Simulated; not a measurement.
# CuAs, PBE: a self-consistent calculation at fixed positions

Program: an electronic-structure code (development build), plane waves with its own PAW datasets. The cell is a known structure type with other elements put in, then strained and with its atoms displaced. It was generated, and needn't be a real material.

## Input

Lengths are in Å, energies in eV and positions fractional. Keys for the starting density, mixing and convergence are left out.

```yaml
crystal:
  lattice:
    - [-0.039124, 2.63809, 2.61055]
    - [2.400761, 0.01841, 2.553015]
    - [2.380453, 2.560247, 0.038718]
  atoms:
    - { symbol: Cu, position: [0.035653, 0.120047, 0.03097] }
    - { symbol: As, position: [0.502387, 0.534756, 0.439604] }
kpoints:
  mp_grid: { grid: [6, 6, 6], shift: [0.5, 0.5, 0.5] }
magnetization:
  spin_polarized: false
scf:
  occupations: { method: fermi_dirac }
  lower_state_search: "off"
hamiltonian:
  pseudopotentials: { kind: paw }
  xc: pbe
basis:
  ecutwfc: 420
```

## Result

- Free energy: -11480.0097 eV per cell, -5740.0049 eV per atom (its zero depends on the PAW datasets)
- Energy extrapolated to zero smearing: -11479.9903 eV per cell
- Valence electrons: 34
- k-points at the start of the run: 108
- Spin: not polarised

Electrons near each atom are the smooth valence density's integral over a sphere (radii in Å: Cu 1.40, As 1.40). The spheres may overlap, only waves up to 11 Å⁻¹ are summed, and the values aren't ionic charges.

| Atom | Electrons |
|---|---|
| Cu 1 | 19.02 |
| As 2 | 14.35 |

Long-wave Fourier components of the smooth valence density, as its integral over the cell times exp(-iG·r), in electrons:

| h k l | d, Å | Re | Im |
|---|---|---|---|
| 1 0 0 | 2.972 | 4.15 | -3.06 |
| 1 1 1 | 2.909 | -4.23 | -14.7 |
| 0 1 0 | 2.887 | 0.84 | -7.69 |
| 0 0 1 | 2.856 | 4.92 | -6.37 |
| 1 0 1 | 2.588 | 20.7 | -2.30 |
| 1 1 0 | 2.561 | 16.1 | -13.2 |
| 0 1 1 | 2.410 | 15.8 | -9.18 |
| 2 1 1 | 1.855 | 8.38 | -9.62 |
| 0 1 -1 | 1.787 | 14.0 | -9.03 |
| 1 -1 0 | 1.785 | 15.0 | 6.47 |
| 1 0 -1 | 1.761 | 15.9 | -2.67 |
| 1 2 1 | 1.749 | 2.62 | -9.87 |
| 1 1 2 | 1.743 | 7.32 | -6.75 |
| 2 0 1 | 1.576 | 2.16 | -7.27 |

This state isn't known to be the ground state.
